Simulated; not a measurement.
# AgB2, a composed functional: a self-consistent calculation at fixed positions

Program: an electronic-structure code (development build), plane waves with its own PAW datasets. The cell is a known structure type with other elements put in, at an estimated volume. It was generated, and needn't be a real material.

## Input

Lengths are in Å, energies in eV and positions fractional. Keys for the starting density, mixing and convergence are left out.

```yaml
crystal:
  lattice:
    - [0.0, 2.779526, 0.0]
    - [2.779526, 0.0, 0.0]
    - [1.389763, 1.389763, -4.728443]
  atoms:
    - { symbol: Ag, position: [0.0, 0.0, 0.0] }
    - { symbol: B, position: [0.33, 0.33, 0.34] }
    - { symbol: B, position: [0.67, 0.67, 0.66] }
kpoints:
  mp_grid: { grid: [7, 7, 4], shift: [0.5, 0.5, 0.5] }
magnetization:
  spin_polarized: false
scf:
  occupations: { method: fermi_dirac, width: 0.0514 }
  lower_state_search: "off"
hamiltonian:
  pseudopotentials: { kind: paw }
  xc:
    exchange: { pbe: { weight: 1.0, kappa: 1.154, mu: 0.2738 } }
    correlation: pbe
basis:
  ecutwfc: 420
```

## Result

- Free energy: -7950.8255 eV per cell, -2650.2752 eV per atom (its zero depends on the PAW datasets)
- Energy extrapolated to zero smearing: -7950.8189 eV per cell
- Valence electrons: 25
- k-points at the start of the run: 56
- Spin: not polarised

Electrons near each atom are the smooth valence density's integral over a sphere (radii in Å: Ag 1.40, B 1.15). The spheres may overlap, only waves up to 11 Å⁻¹ are summed, and the values aren't ionic charges.

| Atom | Electrons |
|---|---|
| Ag 1 | 18.23 |
| B 2 | 2.24 |
| B 3 | 2.24 |

Long-wave Fourier components of the smooth valence density, as its integral over the cell times exp(-iG·r), in electrons:

| h k l | d, Å | Re | Im |
|---|---|---|---|
| 0 0 1 | 4.728 | 13.6 | 0.00 |
| 0 1 0 | 2.667 | 10.5 | 0.00 |
| 0 1 1 | 2.667 | 10.5 | 0.00 |
| 1 0 0 | 2.667 | 10.5 | 0.00 |
| 1 0 1 | 2.667 | 10.5 | 0.00 |
| 0 0 2 | 2.364 | 9.60 | 0.00 |
| 0 1 2 | 2.085 | 9.71 | 0.00 |
| 0 1 -1 | 2.085 | 9.71 | 0.00 |
| 1 0 2 | 2.085 | 9.71 | 0.00 |
| 1 0 -1 | 2.085 | 9.71 | 0.00 |
| 1 1 1 | 1.965 | 8.85 | 0.00 |
| 1 -1 0 | 1.965 | 8.85 | 0.00 |
| 1 1 0 | 1.815 | 7.02 | 0.00 |
| 1 1 2 | 1.815 | 7.03 | 0.00 |

This state isn't known to be the ground state.
